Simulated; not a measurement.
# F4Fe2, a composed functional: a self-consistent calculation at fixed positions

Program: an electronic-structure code (development build), plane waves with its own PAW datasets. The cell is a known structure type with other elements put in, at an estimated volume. It was generated, and needn't be a real material.

## Input

Lengths are in Å, energies in eV and positions fractional. Keys for the starting density, mixing and convergence are left out.

```yaml
crystal:
  lattice:
    - [4.821161, 0.0, 0.0]
    - [0.0, 4.821161, 0.0]
    - [0.0, 0.0, 3.284043]
  atoms:
    - { symbol: F, position: [0.3046, 0.3046, 0.0] }
    - { symbol: F, position: [0.1954, 0.8046, 0.5] }
    - { symbol: F, position: [0.6954, 0.6954, 0.0] }
    - { symbol: F, position: [0.8046, 0.1954, 0.5] }
    - { symbol: Fe, position: [0.0, 0.0, 0.0], spin: 4.0 }
    - { symbol: Fe, position: [0.5, 0.5, 0.5], spin: -4.0 }
kpoints:
  mp_grid: { grid: [4, 4, 6], shift: [0, 0, 0] }
magnetization:
  spin_polarized: true
scf:
  occupations: { method: fermi_dirac }
hamiltonian:
  pseudopotentials: { kind: paw }
  xc:
    exchange: hjs_pbesol
    correlation: pbesol
    exx: { coeff: 0.242, omega: 0.163 }
basis:
  ecutwfc: 420
```

## Result

- Free energy: -12126.3813 eV per cell, -2021.0636 eV per atom (its zero depends on the PAW datasets)
- Energy extrapolated to zero smearing: -12126.3813 eV per cell
- Valence electrons: 60
- k-points at the start of the run: 28
- Spin: collinear
- Total spin moment of the cell: about 0.0 μB

Electrons near each atom are the smooth valence density's integral over a sphere (radii in Å: F 0.96, Fe 1.40). The spheres may overlap, only waves up to 11 Å⁻¹ are summed, and the values aren't ionic charges. The spin moments are the program's own, from other spheres that don't overlap.

| Atom | Electrons | Spin moment, μB |
|---|---|---|
| F 1 | 6.76 | -0.01 |
| F 2 | 6.76 | 0.01 |
| F 3 | 6.76 | -0.01 |
| F 4 | 6.76 | 0.01 |
| Fe 5 | 15.19 | 3.50 |
| Fe 6 | 15.19 | -3.50 |

Long-wave Fourier components of the smooth valence density, as its integral over the cell times exp(-iG·r), in electrons:

| h k l | d, Å | Re | Im |
|---|---|---|---|
| 1 1 0 | 3.409 | 26.6 | 0.00 |
| 1 -1 0 | 3.409 | 26.6 | 0.00 |
| 0 1 1 | 2.714 | 14.3 | 0.00 |
| 0 1 -1 | 2.714 | 14.3 | 0.00 |
| 1 0 1 | 2.714 | 14.3 | 0.00 |
| 1 0 -1 | 2.714 | 14.3 | 0.00 |
| 0 2 0 | 2.411 | 5.09 | 0.00 |
| 2 0 0 | 2.411 | 5.09 | 0.00 |
| 1 1 1 | 2.365 | -16.5 | 0.00 |
| 1 1 -1 | 2.365 | -16.5 | 0.00 |
| 1 -1 1 | 2.365 | 16.5 | 0.00 |
| 1 -1 -1 | 2.365 | 16.5 | 0.00 |
| 1 2 0 | 2.156 | 10.5 | 0.00 |
| 1 -2 0 | 2.156 | -10.5 | 0.00 |

This state isn't known to be the ground state.
